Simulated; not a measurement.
# K4Ag2Sb2, ωPBEh: a self-consistent calculation at fixed positions

Program: an electronic-structure code (development build), plane waves with its own PAW datasets. The cell matches entry 7209345 of the Crystallography Open Database, at 1.035 times its volume per atom.

## Input

Lengths are in Å, energies in eV and positions fractional. Keys for the starting density, mixing and convergence are left out.

```yaml
crystal:
  lattice:
    - [5.28075, 4.193239, 0.0]
    - [5.28075, -4.193239, 0.0]
    - [0.0, 0.0, -6.353086]
  atoms:
    - { symbol: K, position: [0.6822, 0.9744, 0.76] }
    - { symbol: K, position: [0.3178, 0.0256, 0.26] }
    - { symbol: K, position: [0.9744, 0.6822, 0.24] }
    - { symbol: K, position: [0.0256, 0.3178, 0.74] }
    - { symbol: Ag, position: [0.5023, 0.5023, 0.0] }
    - { symbol: Ag, position: [0.4977, 0.4977, 0.5] }
    - { symbol: Sb, position: [0.237, 0.763, 0.75] }
    - { symbol: Sb, position: [0.763, 0.237, 0.25] }
kpoints:
  mp_grid: { grid: [2, 2, 2], shift: [0, 0, 0] }
magnetization:
  spin_polarized: false
scf:
  occupations: { method: fermi_dirac }
hamiltonian:
  pseudopotentials: { kind: paw }
  xc: wpbeh
basis:
  ecutwfc: 420
```

## Result

The hybrid ran on the mesh above. Its free energy and density were then corrected to a 3×3×3 mesh, by adding the change that a PBE run showed between the two meshes.

- Free energy: -34315.0108 eV per cell, -4289.3763 eV per atom (its zero depends on the PAW datasets)
- Valence electrons: 104
- k-points at the start of the run: 6
- Spin: not polarised

Electrons near each atom are the smooth valence density's integral over a sphere (radii in Å: K 1.40, Ag 1.40, Sb 1.40). The spheres may overlap, only waves up to 11 Å⁻¹ are summed, and the values aren't ionic charges.

| Atom | Electrons |
|---|---|
| K 1 | 7.83 |
| K 2 | 7.83 |
| K 3 | 7.83 |
| K 4 | 7.83 |
| Ag 5 | 18.05 |
| Ag 6 | 18.05 |
| Sb 7 | 13.15 |
| Sb 8 | 13.15 |

Long-wave Fourier components of the smooth valence density, as the integral over the cell of the density times exp(-iG·r), in electrons:

| h k l | d, Å | Re | Im |
|---|---|---|---|
| 0 1 0 | 6.568 | -23.7 | 0.00 |
| 1 0 0 | 6.568 | -23.7 | 0.00 |
| 1 1 0 | 5.281 | 42.4 | 0.00 |
| 0 1 1 | 4.566 | -13.6 | 1.35 |
| 0 1 -1 | 4.566 | 13.6 | 1.35 |
| 1 0 1 | 4.566 | 13.6 | 1.35 |
| 1 0 -1 | 4.566 | -13.6 | 1.35 |
| 1 -1 0 | 4.193 | 1.40 | 0.00 |
| 1 1 1 | 4.061 | 0.00 | 0.44 |
| 1 1 -1 | 4.061 | 0.00 | 0.44 |
| 1 -1 1 | 3.500 | -18.6 | 0.00 |
| 1 -1 -1 | 3.500 | 18.6 | 0.00 |
| 0 2 0 | 3.284 | 11.3 | 0.00 |
| 2 0 0 | 3.284 | 11.3 | 0.00 |

This state isn't known to be the ground state.
